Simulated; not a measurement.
# Ta2O5, PBE: a self-consistent calculation at fixed positions

Program: an electronic-structure code (development build), plane waves with its own PAW datasets. The cell is strained, with displaced atoms. It was generated, and needn't be a real material.

## Input

Lengths are in Å, energies in eV and positions fractional. Keys for the starting density, mixing and convergence are left out.

```yaml
crystal:
  lattice:
    - [2.62343237, 2.31766403, 0.00640117]
    - [2.62117916, -2.31515855, 0.02129402]
    - [1.80553904, 0.01849973, -5.51820887]
  atoms:
    - { symbol: Ta, position: [0.21221076, 0.21101661, 0.73298843] }
    - { symbol: Ta, position: [0.79713411, 0.77982064, 0.27263663] }
    - { symbol: O, position: [0.3583358, 0.02846865, 0.0616832] }
    - { symbol: O, position: [0.97907035, 0.65206225, 0.93293295] }
    - { symbol: O, position: [0.76836604, 0.40725461, 0.68013248] }
    - { symbol: O, position: [0.59052705, 0.23123865, 0.31960836] }
    - { symbol: O, position: [0.20239262, 0.79645287, 0.49820397] }
kpoints:
  mp_grid: { grid: [5, 5, 3], shift: [0.0, 0.0, 0.5] }
magnetization:
  spin_polarized: false
scf:
  occupations: { method: fermi_dirac }
  lower_state_search: "off"
hamiltonian:
  pseudopotentials: { kind: paw }
  xc: pbe
basis:
  ecutwfc: 420
```

## Result

- Free energy: -22702.4678 eV per cell, -3243.2097 eV per atom (its zero depends on the PAW datasets)
- Energy extrapolated to zero smearing: -22702.4658 eV per cell
- Valence electrons: 56
- k-points at the start of the run: 38
- Spin: not polarised

Electrons near each atom are the smooth valence density's integral over a sphere (radii in Å: Ta 1.40, O 0.95). The spheres may overlap, only waves up to 11 Å⁻¹ are summed, and the values aren't ionic charges.

| Atom | Electrons |
|---|---|
| Ta 1 | 12.17 |
| Ta 2 | 12.05 |
| O 3 | 5.77 |
| O 4 | 5.78 |
| O 5 | 6.03 |
| O 6 | 6.00 |
| O 7 | 5.83 |

Long-wave Fourier components of the smooth valence density, as its integral over the cell times exp(-iG·r), in electrons:

| h k l | d, Å | Re | Im |
|---|---|---|---|
| 0 0 1 | 5.528 | -2.44 | 0.15 |
| 0 1 0 | 3.398 | 3.02 | 0.37 |
| 1 0 0 | 3.394 | 3.50 | -0.49 |
| 1 0 1 | 3.213 | 10.7 | 5.07 |
| 0 1 1 | 3.200 | 11.1 | -5.45 |
| 0 0 2 | 2.764 | -6.57 | 0.70 |
| 0 1 -1 | 2.663 | -6.22 | 6.86 |
| 1 0 -1 | 2.652 | -6.50 | -7.43 |
| 1 1 1 | 2.592 | -0.53 | 0.14 |
| 1 1 0 | 2.497 | -7.17 | 0.37 |
| 1 0 2 | 2.409 | -2.23 | -7.33 |
| 0 1 2 | 2.396 | -2.01 | 7.75 |
| 1 -1 0 | 2.316 | -2.08 | -14.7 |
| 1 1 2 | 2.221 | -3.98 | -0.03 |

This state isn't known to be the ground state.
